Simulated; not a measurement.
# Hg4Y4, a composed functional: a self-consistent calculation at fixed positions

Program: an electronic-structure code (development build), plane waves with its own PAW datasets. The cell is strained, with displaced atoms. It was generated, and needn't be a real material.

## Input

Lengths are in Å, energies in eV and positions fractional. Keys for the starting density, mixing and convergence are left out.

```yaml
crystal:
  lattice:
    - [7.2543, 3.644636, 0.001671]
    - [0.058587, 7.172099, 0.048538]
    - [-0.011299, 0.024269, 3.590244]
  atoms:
    - { symbol: Hg, position: [0.97191, 0.05288, 0.980308] }
    - { symbol: Hg, position: [0.008916, 0.485709, 0.9646] }
    - { symbol: Hg, position: [0.527085, 0.218298, 0.00597] }
    - { symbol: Hg, position: [0.536405, 0.756861, 0.0181] }
    - { symbol: "Y", position: [0.214589, 0.15192, 0.437845] }
    - { symbol: "Y", position: [0.260746, 0.651531, 0.566512] }
    - { symbol: "Y", position: [0.753324, 0.372559, 0.483814] }
    - { symbol: "Y", position: [0.714307, 0.922899, 0.531396] }
kpoints:
  mp_grid: { grid: [3, 3, 5], shift: [0.0, 0.0, 0.0] }
magnetization:
  spin_polarized: false
scf:
  occupations: { method: tetrahedron }
  lower_state_search: "off"
hamiltonian:
  pseudopotentials: { kind: paw }
  xc: { exchange: r2scan, correlation: pbesol }
basis:
  ecutwfc: 500
```

## Result

- Free energy: -70836.2189 eV per cell, -8854.5274 eV per atom (its zero depends on the PAW datasets)
- Valence electrons: 124
- k-points at the start of the run: 23
- Spin: not polarised

Electrons near each atom are the smooth valence density's integral over a sphere (radii in Å: Hg 1.40, Y 1.40). The spheres may overlap, only waves up to 11 Å⁻¹ are summed, and the values aren't ionic charges.

| Atom | Electrons |
|---|---|
| Hg 1 | 18.91 |
| Hg 2 | 18.82 |
| Hg 3 | 18.92 |
| Hg 4 | 18.84 |
| Y 5 | 8.95 |
| Y 6 | 8.79 |
| Y 7 | 8.99 |
| Y 8 | 9.07 |

Long-wave Fourier components of the smooth valence density, as its integral over the cell times exp(-iG·r), in electrons:

| h k l | d, Å | Re | Im |
|---|---|---|---|
| 1 0 0 | 7.224 | -0.04 | 9.48 |
| 1 1 0 | 6.465 | -3.44 | -4.30 |
| 0 1 0 | 6.382 | 5.10 | -9.39 |
| 2 1 0 | 4.029 | 3.26 | -4.65 |
| 1 -1 0 | 3.968 | -6.69 | 14.1 |
| 2 0 0 | 3.612 | 30.2 | -12.2 |
| 0 0 1 | 3.590 | 32.7 | 3.49 |
| 1 2 0 | 3.585 | 30.2 | -0.69 |
| 2 2 0 | 3.233 | 2.31 | 2.24 |
| 1 0 -1 | 3.223 | 0.32 | 0.34 |
| 1 0 1 | 3.207 | 0.25 | 11.5 |
| 0 2 0 | 3.191 | -2.60 | -10.1 |
| 1 1 1 | 3.151 | -9.51 | 0.40 |
| 0 1 1 | 3.149 | -0.98 | -6.29 |

This state isn't known to be the ground state.
